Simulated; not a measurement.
# I6PdCs2, r2SCAN: a self-consistent calculation at fixed positions

Program: an electronic-structure code (development build), plane waves with its own PAW datasets. The cell is a known structure type with other elements put in, at an estimated volume. It was generated, and needn't be a real material.

## Input

Lengths are in Å, energies in eV and positions fractional. Keys for the starting density, mixing and convergence are left out.

```yaml
crystal:
  lattice:
    - [0.0, 5.509896, 5.509896]
    - [5.509896, 0.0, 5.509896]
    - [5.509896, 5.509896, 0.0]
  atoms:
    - { symbol: I, position: [0.762, 0.238, 0.238] }
    - { symbol: I, position: [0.238, 0.762, 0.238] }
    - { symbol: I, position: [0.238, 0.762, 0.762] }
    - { symbol: I, position: [0.762, 0.238, 0.762] }
    - { symbol: I, position: [0.238, 0.238, 0.762] }
    - { symbol: I, position: [0.762, 0.762, 0.238] }
    - { symbol: Pd, position: [0.0, 0.0, 0.0] }
    - { symbol: Cs, position: [0.25, 0.25, 0.25] }
    - { symbol: Cs, position: [0.75, 0.75, 0.75] }
kpoints:
  mp_grid: { grid: [3, 3, 3], shift: [0.0, 0.0, 0.0] }
magnetization:
  spin_polarized: false
scf:
  occupations: { method: fermi_dirac, width: 0.0246 }
  lower_state_search: "off"
hamiltonian:
  pseudopotentials: { kind: paw }
  xc: r2scan
basis:
  ecutwfc: 500
```

## Result

- Free energy: -63533.7435 eV per cell, -7059.3048 eV per atom (its zero depends on the PAW datasets)
- Energy extrapolated to zero smearing: -63533.7435 eV per cell
- Valence electrons: 138
- k-points at the start of the run: 4
- Spin: not polarised

Electrons near each atom are the smooth valence density's integral over a sphere (radii in Å: I 1.40, Pd 1.40, Cs 1.40). The spheres may overlap, only waves up to 11 Å⁻¹ are summed, and the values aren't ionic charges.

| Atom | Electrons |
|---|---|
| I 1 | 15.12 |
| I 2 | 15.12 |
| I 3 | 15.12 |
| I 4 | 15.12 |
| I 5 | 15.12 |
| I 6 | 15.12 |
| Pd 7 | 17.44 |
| Cs 8 | 6.70 |
| Cs 9 | 6.70 |

Long-wave Fourier components of the smooth valence density, as its integral over the cell times exp(-iG·r), in electrons:

| h k l | d, Å | Re | Im |
|---|---|---|---|
| 0 0 1 | 6.362 | 22.9 | 0.00 |
| 0 1 0 | 6.362 | 22.9 | 0.00 |
| 1 0 0 | 6.362 | 22.9 | 0.00 |
| 1 1 1 | 6.362 | 22.9 | 0.00 |
| 0 1 1 | 5.510 | 31.9 | 0.00 |
| 1 0 1 | 5.510 | 31.9 | 0.00 |
| 1 1 0 | 5.510 | 31.9 | 0.00 |
| 0 1 -1 | 3.896 | -1.48 | 0.00 |
| 1 0 -1 | 3.896 | -1.48 | 0.00 |
| 1 1 2 | 3.896 | -1.48 | 0.00 |
| 1 2 1 | 3.896 | -1.48 | 0.00 |
| 1 -1 0 | 3.896 | -1.48 | 0.00 |
| 2 1 1 | 3.896 | -1.48 | 0.00 |
| 0 1 2 | 3.323 | 10.9 | 0.00 |

This state isn't known to be the ground state.
